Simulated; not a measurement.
# Ni4LaZn, PBE: a self-consistent calculation at fixed positions

Program: an electronic-structure code (development build), plane waves with its own PAW datasets. The cell is a known structure type with other elements put in, at an estimated volume. It was generated, and needn't be a real material.

## Input

Lengths are in Å, energies in eV and positions fractional. Keys for the starting density, mixing and convergence are left out.

```yaml
crystal:
  lattice:
    - [0.0, 3.643758, 3.643758]
    - [3.643758, 0.0, 3.643758]
    - [3.643758, 3.643758, 0.0]
  atoms:
    - { symbol: Ni, position: [0.625, 0.625, 0.625] }
    - { symbol: Ni, position: [0.125, 0.625, 0.625] }
    - { symbol: Ni, position: [0.625, 0.625, 0.125] }
    - { symbol: Ni, position: [0.625, 0.125, 0.625] }
    - { symbol: La, position: [0.0, 0.0, 0.0] }
    - { symbol: Zn, position: [0.25, 0.25, 0.25] }
kpoints:
  mp_grid: { grid: [4, 4, 4], shift: [0.0, 0.0, 0.0] }
magnetization:
  spin_polarized: false
scf:
  occupations: { method: fermi_dirac }
  lower_state_search: "off"
hamiltonian:
  pseudopotentials: { kind: paw }
  xc: pbe
basis:
  ecutwfc: 420
```

## Result

- Free energy: -32929.5690 eV per cell, -5488.2615 eV per atom (its zero depends on the PAW datasets)
- Energy extrapolated to zero smearing: -32929.4976 eV per cell
- Valence electrons: 95
- k-points at the start of the run: 8
- Spin: not polarised

Electrons near each atom are the smooth valence density's integral over a sphere (radii in Å: Ni 1.38, La 1.40, Zn 1.40). The spheres may overlap, only waves up to 11 Å⁻¹ are summed, and the values aren't ionic charges.

| Atom | Electrons |
|---|---|
| Ni 1 | 17.59 |
| Ni 2 | 17.59 |
| Ni 3 | 17.59 |
| Ni 4 | 17.59 |
| La 5 | 8.42 |
| Zn 6 | 11.07 |

Long-wave Fourier components of the smooth valence density, as the integral over the cell of the density times exp(-iG·r), in electrons:

| h k l | d, Å | Re | Im |
|---|---|---|---|
| 0 0 1 | 4.207 | -15.6 | 12.1 |
| 0 1 0 | 4.207 | -15.6 | 12.1 |
| 1 0 0 | 4.207 | -15.6 | 12.1 |
| 1 1 1 | 4.207 | -15.6 | -12.1 |
| 0 1 1 | 3.644 | -3.92 | 0.00 |
| 1 0 1 | 3.644 | -3.92 | 0.00 |
| 1 1 0 | 3.644 | -3.92 | 0.00 |
| 1 2 1 | 2.576 | 10.6 | 0.00 |
| 2 1 1 | 2.576 | 10.6 | 0.00 |
| 0 1 -1 | 2.576 | 10.6 | 0.00 |
| 1 0 -1 | 2.576 | 10.6 | 0.00 |
| 1 1 2 | 2.576 | 10.6 | 0.00 |
| 1 -1 0 | 2.576 | 10.6 | 0.00 |
| 0 1 2 | 2.197 | 17.9 | 22.8 |

This state isn't known to be the ground state. Spin polarisation was switched off, and a magnetic state may lie much lower.
